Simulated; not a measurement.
# BaCe2NiO5, PBE: a self-consistent calculation at fixed positions

Program: an electronic-structure code (development build), plane waves with its own PAW datasets. The cell is a known structure type with other elements put in, at an estimated volume. It was generated, and needn't be a real material.

## Input

Lengths are in Å, energies in eV and positions fractional. Keys for the starting density, mixing and convergence are left out.

```yaml
crystal:
  lattice:
    - [0.0, 5.95884414, 0.0]
    - [3.87099946, 0.0, 0.0]
    - [1.93549922, 2.97942258, -5.86886879]
  atoms:
    - { symbol: Ba, position: [0.0, 0.0, 0.0] }
    - { symbol: Ce, position: [0.7027, 0.2027, 0.5946] }
    - { symbol: Ce, position: [0.2973, 0.7973, 0.4054] }
    - { symbol: Ni, position: [0.5, 0.5, 0.0] }
    - { symbol: O, position: [0.106, 0.351, 0.298] }
    - { symbol: O, position: [0.596, 0.351, 0.298] }
    - { symbol: O, position: [0.894, 0.649, 0.702] }
    - { symbol: O, position: [0.404, 0.649, 0.702] }
    - { symbol: O, position: [0.5, 0.0, 0.0] }
kpoints:
  mp_grid: { grid: [4, 5, 3], shift: [0.0, 0.0, 0.5] }
magnetization:
  spin_polarized: true
scf:
  occupations: { method: fermi_dirac }
hamiltonian:
  pseudopotentials: { kind: paw }
  xc: pbe
basis:
  ecutwfc: 420
```

## Result

- Free energy: -27788.7882 eV per cell, -3087.6431 eV per atom (its zero depends on the PAW datasets)
- Energy extrapolated to zero smearing: -27788.6225 eV per cell
- Valence electrons: 82
- k-points at the start of the run: 31
- Spin: collinear
- Total spin moment of the cell: about 0.1 μB

Electrons near each atom are the smooth valence density's integral over a sphere (radii in Å: Ba 1.40, Ce 1.40, Ni 1.38, O 0.95). The spheres may overlap, only waves up to 11 Å⁻¹ are summed, and the values aren't ionic charges. The spin moments are the program's own, from other spheres that don't overlap.

| Atom | Electrons | Spin moment, μB |
|---|---|---|
| Ba 1 | 7.33 | -0.02 |
| Ce 2 | 9.45 | -0.56 |
| Ce 3 | 9.45 | -0.56 |
| Ni 4 | 17.77 | 1.12 |
| O 5 | 5.63 | 0.06 |
| O 6 | 5.63 | 0.06 |
| O 7 | 5.63 | 0.06 |
| O 8 | 5.63 | 0.06 |
| O 9 | 5.73 | 0.07 |

Long-wave Fourier components of the smooth valence density, as its integral over the cell times exp(-iG·r), in electrons:

| h k l | d, Å | Re | Im |
|---|---|---|---|
| 0 0 1 | 5.869 | 7.69 | 0.00 |
| 1 0 0 | 5.313 | -20.5 | 0.00 |
| 1 0 1 | 5.313 | -20.5 | 0.00 |
| 0 1 0 | 3.676 | -13.4 | 0.00 |
| 0 1 1 | 3.676 | -13.4 | 0.00 |
| 1 0 2 | 3.271 | -6.06 | 0.00 |
| 1 0 -1 | 3.271 | -6.06 | 0.00 |
| 1 1 1 | 3.246 | 3.24 | 0.00 |
| 1 -1 0 | 3.246 | 3.24 | 0.00 |
| 2 0 1 | 2.979 | 12.4 | 0.00 |
| 0 0 2 | 2.934 | 9.80 | 0.00 |
| 1 1 2 | 2.841 | 18.8 | 0.00 |
| 1 1 0 | 2.841 | 18.8 | 0.00 |
| 1 -1 1 | 2.841 | 18.8 | 0.00 |

This state isn't known to be the ground state. An open f shell has many self-consistent states, and a run often ends in a higher one.
